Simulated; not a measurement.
# SbSc, RPBE: a self-consistent calculation at fixed positions

Program: an electronic-structure code (development build), plane waves with its own PAW datasets. The cell matches entry 1539490 of the Crystallography Open Database, at 1.046 times its volume per atom.

## Input

Lengths are in Å, energies in eV and positions fractional. Keys for the starting density, mixing and convergence are left out.

```yaml
crystal:
  lattice:
    - [0.0, 2.962753, 2.962753]
    - [2.962753, 0.0, 2.962753]
    - [2.962753, 2.962753, 0.0]
  atoms:
    - { symbol: Sb, position: [0.5, 0.5, 0.5] }
    - { symbol: Sc, position: [0.0, 0.0, 0.0] }
kpoints:
  mp_grid: { grid: [5, 5, 5], shift: [0.0, 0.0, 0.0] }
magnetization:
  spin_polarized: false
scf:
  occupations: { method: methfessel_paxton, width: 0.0402 }
  lower_state_search: "off"
hamiltonian:
  pseudopotentials: { kind: paw }
  xc: rpbe
basis:
  ecutwfc: 420
```

## Result

- Free energy: -8635.1773 eV per cell, -4317.5886 eV per atom (its zero depends on the PAW datasets)
- Energy extrapolated to zero smearing: -8635.1772 eV per cell
- Valence electrons: 26
- k-points at the start of the run: 10
- Spin: not polarised

Electrons near each atom are the smooth valence density's integral over a sphere (radii in Å: Sb 1.40, Sc 1.40). The spheres may overlap, only waves up to 11 Å⁻¹ are summed, and the values aren't ionic charges.

| Atom | Electrons |
|---|---|
| Sb 1 | 13.31 |
| Sc 2 | 9.42 |

Long-wave Fourier components of the smooth valence density, as its integral over the cell times exp(-iG·r), in electrons:

| h k l | d, Å | Re | Im |
|---|---|---|---|
| 0 0 1 | 3.421 | -2.95 | 0.00 |
| 0 1 0 | 3.421 | -2.95 | 0.00 |
| 1 0 0 | 3.421 | -2.95 | 0.00 |
| 1 1 1 | 3.421 | -2.95 | 0.00 |
| 0 1 1 | 2.963 | 15.0 | 0.00 |
| 1 0 1 | 2.963 | 15.0 | 0.00 |
| 1 1 0 | 2.963 | 15.0 | 0.00 |
| 1 2 1 | 2.095 | 10.5 | 0.00 |
| 2 1 1 | 2.095 | 10.5 | 0.00 |
| 0 1 -1 | 2.095 | 10.5 | 0.00 |
| 1 0 -1 | 2.095 | 10.5 | 0.00 |
| 1 1 2 | 2.095 | 10.5 | 0.00 |
| 1 -1 0 | 2.095 | 10.5 | 0.00 |
| 0 1 2 | 1.787 | -1.54 | 0.00 |

This state isn't known to be the ground state.
